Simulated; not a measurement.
# Lu2, a composed functional: a self-consistent calculation at fixed positions

Program: an electronic-structure code (development build), plane waves with its own PAW datasets. The cell is strained, with displaced atoms. It was generated, and needn't be a real material.

## Input

Lengths are in Å, energies in eV and positions fractional. Keys for the starting density, mixing and convergence are left out.

```yaml
crystal:
  lattice:
    - [1.828083, 3.131605, -0.038205]
    - [-1.840722, 3.138902, -0.040282]
    - [0.003295, -0.071889, 5.71877]
  atoms:
    - { symbol: Lu, position: [0.260017, 0.424889, 0.280999] }
    - { symbol: Lu, position: [0.638786, 0.734468, 0.773156] }
kpoints:
  mp_grid: { grid: [6, 6, 3], shift: [0.0, 0.0, 0.0] }
magnetization:
  spin_polarized: false
scf:
  occupations: { method: fermi_dirac }
  lower_state_search: "off"
hamiltonian:
  pseudopotentials: { kind: paw }
  xc: { exchange: r2scan, correlation: pbesol }
basis:
  ecutwfc: 500
```

## Result

- Free energy: -29510.5931 eV per cell, -14755.2966 eV per atom (its zero depends on the PAW datasets)
- Energy extrapolated to zero smearing: -29510.5380 eV per cell
- Valence electrons: 50
- k-points at the start of the run: 56
- Spin: not polarised

Electrons near each atom are the smooth valence density's integral over a sphere (radii in Å: Lu 1.40). The spheres may overlap, only waves up to 11 Å⁻¹ are summed, and the values aren't ionic charges.

| Atom | Electrons |
|---|---|
| Lu 1 | 22.70 |
| Lu 2 | 22.70 |

Long-wave Fourier components of the smooth valence density, as its integral over the cell times exp(-iG·r), in electrons:

| h k l | d, Å | Re | Im |
|---|---|---|---|
| 0 0 1 | 5.717 | -1.08 | 0.18 |
| 0 1 0 | 3.172 | -17.4 | 9.53 |
| 1 0 0 | 3.161 | -12.4 | -4.10 |
| 1 1 0 | 3.135 | -19.2 | 3.55 |
| 0 0 2 | 2.859 | -31.2 | 11.1 |
| 0 1 -1 | 2.790 | 26.0 | -8.91 |
| 1 0 -1 | 2.780 | 27.0 | 14.3 |
| 1 1 -1 | 2.778 | -26.6 | 0.34 |
| 0 1 1 | 2.758 | -20.7 | 16.4 |
| 1 0 1 | 2.753 | -29.5 | -4.39 |
| 1 1 1 | 2.720 | 25.5 | -9.38 |
| 1 1 -2 | 2.139 | 16.0 | 2.55 |
| 0 1 -2 | 2.138 | 14.0 | -2.26 |
| 1 0 -2 | 2.133 | 7.00 | 5.42 |

This state isn't known to be the ground state.
